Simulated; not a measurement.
# Ag2Hg2As2S6, r2SCAN: a self-consistent calculation at fixed positions

Program: an electronic-structure code (development build), plane waves with its own PAW datasets. The cell is strained, with displaced atoms. It was generated, and needn't be a real material.

## Input

Lengths are in Å, energies in eV and positions fractional. Keys for the starting density, mixing and convergence are left out.

```yaml
crystal:
  lattice:
    - [-7.794983, 0.026127, -0.082169]
    - [-1.372618, -5.789681, 3.08533]
    - [-1.41075, 5.782129, 3.053245]
  atoms:
    - { symbol: Ag, position: [0.741439, 0.979623, 0.012634] }
    - { symbol: Ag, position: [0.305201, 0.021759, 0.984186] }
    - { symbol: Hg, position: [0.228775, 0.669221, 0.310945] }
    - { symbol: Hg, position: [0.711114, 0.319975, 0.666952] }
    - { symbol: As, position: [0.729965, 0.618412, 0.353261] }
    - { symbol: As, position: [0.259014, 0.317046, 0.627214] }
    - { symbol: S, position: [0.593358, 0.404401, 0.443741] }
    - { symbol: S, position: [0.065466, 0.38769, 0.404583] }
    - { symbol: S, position: [0.99699, 0.189759, 0.761413] }
    - { symbol: S, position: [0.509847, 0.756822, 0.177125] }
    - { symbol: S, position: [0.58415, 0.999572, 0.729415] }
    - { symbol: S, position: [0.069796, 0.751931, 0.005614] }
kpoints:
  mp_grid: { grid: [3, 4, 4], shift: [0.0, 0.0, 0.0] }
magnetization:
  spin_polarized: false
scf:
  occupations: { method: fermi_dirac }
  lower_state_search: "off"
hamiltonian:
  pseudopotentials: { kind: paw }
  xc: r2scan
basis:
  ecutwfc: 500
```

## Result

- Free energy: -58027.5001 eV per cell, -4835.6250 eV per atom (its zero depends on the PAW datasets)
- Energy extrapolated to zero smearing: -58027.4992 eV per cell
- Valence electrons: 144
- k-points at the start of the run: 26
- Spin: not polarised

Electrons near each atom are the smooth valence density's integral over a sphere (radii in Å: Ag 1.40, Hg 1.40, As 1.40, S 1.32). The spheres may overlap, only waves up to 11 Å⁻¹ are summed, and the values aren't ionic charges.

| Atom | Electrons |
|---|---|
| Ag 1 | 17.94 |
| Ag 2 | 17.99 |
| Hg 3 | 18.46 |
| Hg 4 | 18.76 |
| As 5 | 13.98 |
| As 6 | 13.66 |
| S 7 | 5.70 |
| S 8 | 5.19 |
| S 9 | 5.17 |
| S 10 | 5.21 |
| S 11 | 5.40 |
| S 12 | 5.15 |

Long-wave Fourier components of the smooth valence density, as the integral over the cell of the density times exp(-iG·r), in electrons:

| h k l | d, Å | Re | Im |
|---|---|---|---|
| 1 0 0 | 7.133 | -10.5 | 2.10 |
| 0 1 -1 | 5.786 | 6.05 | 1.32 |
| 0 1 0 | 5.455 | 1.85 | -4.24 |
| 0 0 1 | 5.430 | -0.28 | -1.02 |
| 1 0 1 | 5.343 | -10.7 | -4.43 |
| 1 1 0 | 5.336 | 0.23 | 0.24 |
| 1 -1 1 | 4.512 | 0.92 | 5.19 |
| 1 1 -1 | 4.475 | -9.00 | 5.61 |
| 1 -1 0 | 3.743 | -11.2 | -1.59 |
| 1 0 -1 | 3.724 | 7.09 | -0.10 |
| 2 0 1 | 3.641 | -0.80 | 18.4 |
| 2 1 0 | 3.629 | 1.32 | 17.1 |
| 2 0 0 | 3.567 | -58.2 | -15.6 |
| 1 1 1 | 3.368 | -8.20 | 1.71 |

This state isn't known to be the ground state.
